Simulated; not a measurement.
# TaI4, a composed functional: a self-consistent calculation at fixed positions

Program: an electronic-structure code (development build), plane waves with its own PAW datasets. The system is an isolated atom, molecule or cluster in a periodic box.

## Input

Lengths are in Å, energies in eV and positions fractional. Keys for the starting density, mixing and convergence are left out.

```yaml
crystal:
  lattice:
    - [13.986691, 0.0, 0.0]
    - [0.0, 13.698777, 0.0]
    - [0.0, 0.0, 13.703304]
  atoms:
    - { symbol: Ta, position: [0.480557396, 0.457338477, 0.522884906] }
    - { symbol: I, position: [0.491118055, 0.348691817, 0.348576621] }
    - { symbol: I, position: [0.65848595, 0.457396949, 0.616813744] }
    - { symbol: I, position: [0.34151405, 0.364669446, 0.651423379] }
    - { symbol: I, position: [0.420815465, 0.651308183, 0.47877533] }
kpoints:
  mp_grid: { grid: [1, 1, 1], shift: [0.0, 0.0, 0.0] }
magnetization:
  spin_polarized: false
scf:
  occupations: { method: fermi_dirac }
  lower_state_search: "off"
hamiltonian:
  pseudopotentials: { kind: paw }
  xc: { exchange: { slater: 0.25, b88: 0.75 }, correlation: pbe }
basis:
  ecutwfc: 420
```

## Result

- Free energy: -39775.2338 eV per cell, -7955.0468 eV per atom (its zero depends on the PAW datasets)
- Energy extrapolated to zero smearing: -39775.1193 eV per cell
- Valence electrons: 81
- k-points at the start of the run: 1
- Spin: not polarised

Electrons near each atom are the smooth valence density's integral over a sphere (radii in Å: Ta 1.40, I 1.40). The spheres may overlap, only waves up to 11 Å⁻¹ are summed, and the values aren't ionic charges.

| Atom | Electrons |
|---|---|
| Ta 1 | 10.74 |
| I 2 | 15.05 |
| I 3 | 15.05 |
| I 4 | 15.03 |
| I 5 | 15.04 |

Long-wave Fourier components of the smooth valence density, as its integral over the cell times exp(-iG·r), in electrons:

| h k l | d, Å | Re | Im |
|---|---|---|---|
| 1 0 0 | 13.987 | -61.3 | -10.3 |
| 0 0 1 | 13.703 | -60.1 | 10.6 |
| 0 1 0 | 13.699 | -58.0 | -20.1 |
| 1 0 1 | 9.788 | 47.0 | 7.60 |
| 1 0 -1 | 9.788 | 46.1 | 7.15 |
| 1 1 0 | 9.787 | 41.7 | 15.9 |
| 1 -1 0 | 9.787 | 44.6 | -11.2 |
| 0 1 1 | 9.688 | 47.8 | -3.83 |
| 0 1 -1 | 9.688 | 39.4 | 19.7 |
| 1 1 1 | 7.964 | -31.5 | -9.02 |
| 1 1 -1 | 7.964 | -39.2 | -3.46 |
| 1 -1 1 | 7.964 | -30.7 | 12.2 |
| 1 -1 -1 | 7.964 | -31.8 | -6.05 |
| 2 0 0 | 6.993 | 21.7 | 17.1 |

This state isn't known to be the ground state.
